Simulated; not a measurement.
# Pu2O4, PBE +U: a self-consistent calculation at fixed positions

Program: an electronic-structure code (development build), plane waves with its own PAW datasets. The cell is a known structure type with other elements put in, at an estimated volume. It was generated, and needn't be a real material.

## Input

Lengths are in Å, energies in eV and positions fractional. Keys for the starting density, mixing and convergence are left out.

```yaml
crystal:
  lattice:
    - [2.73932482, 2.73932482, 0.0]
    - [-2.73932482, 2.73932482, 0.0]
    - [0.0, 0.0, 5.47864964]
  atoms:
    - { symbol: Pu, position: [0.0, 0.0, 0.0], spin: 5.0 }
    - { symbol: Pu, position: [0.5, 0.5, 0.5], spin: 5.0 }
    - { symbol: O, position: [0.5, 0.0, 0.25] }
    - { symbol: O, position: [0.0, 0.5, 0.75] }
    - { symbol: O, position: [0.5, 0.0, 0.75] }
    - { symbol: O, position: [0.0, 0.5, 0.25] }
kpoints:
  mp_grid: { grid: [5, 5, 4], shift: [0.0, 0.0, 0.0] }
magnetization:
  spin_polarized: true
scf:
  occupations: { method: fermi_dirac }
hamiltonian:
  pseudopotentials: { kind: paw }
  xc: pbe
  hubbard:
    sites: [{ species: Pu, l: f, u_eff: 3.11 }]
    projectors: all-electron-ortho-atomic
basis:
  ecutwfc: 420
```

## Result

- Free energy: -32419.3245 eV per cell, -5403.2207 eV per atom (its zero depends on the PAW datasets)
- Energy extrapolated to zero smearing: -32419.3240 eV per cell
- Valence electrons: 56
- k-points at the start of the run: 51 (the crystal's symmetry wasn't imposed)
- Spin: collinear
- Total spin moment of the cell: about 8.0 μB

Electrons near each atom are the smooth valence density's integral over a sphere (radii in Å: Pu 1.40, O 0.95). The spheres may overlap, only waves up to 11 Å⁻¹ are summed, and the values aren't ionic charges. The spin moments are the program's own, from other spheres that don't overlap.

| Atom | Electrons | Spin moment, μB |
|---|---|---|
| Pu 1 | 13.14 | 3.74 |
| Pu 2 | 13.14 | 3.74 |
| O 3 | 5.70 | -0.07 |
| O 4 | 5.70 | -0.07 |
| O 5 | 5.70 | -0.07 |
| O 6 | 5.70 | -0.07 |

Long-wave Fourier components of the smooth valence density, as the integral over the cell of the density times exp(-iG·r), in electrons:

| h k l | d, Å | Re | Im |
|---|---|---|---|
| 0 1 1 | 3.163 | 15.7 | 0.00 |
| 0 1 -1 | 3.163 | 15.7 | 0.00 |
| 1 0 1 | 3.163 | 15.7 | 0.00 |
| 1 0 -1 | 3.163 | 15.7 | 0.00 |
| 1 1 0 | 2.739 | -4.17 | 0.00 |
| 0 0 2 | 2.739 | -4.16 | 0.00 |
| 1 -1 0 | 2.739 | -4.17 | 0.00 |
| 0 2 0 | 1.937 | 17.8 | 0.00 |
| 1 1 2 | 1.937 | 17.9 | 0.00 |
| 1 1 -2 | 1.937 | 17.9 | 0.00 |
| 1 -1 2 | 1.937 | 17.9 | 0.00 |
| 1 -1 -2 | 1.937 | 17.9 | 0.00 |
| 2 0 0 | 1.937 | 17.8 | 0.00 |
| 1 2 0 | 1.732 | -0.06 | 0.00 |

This state isn't known to be the ground state. An open f shell has many self-consistent states, and a run often ends in a higher one.
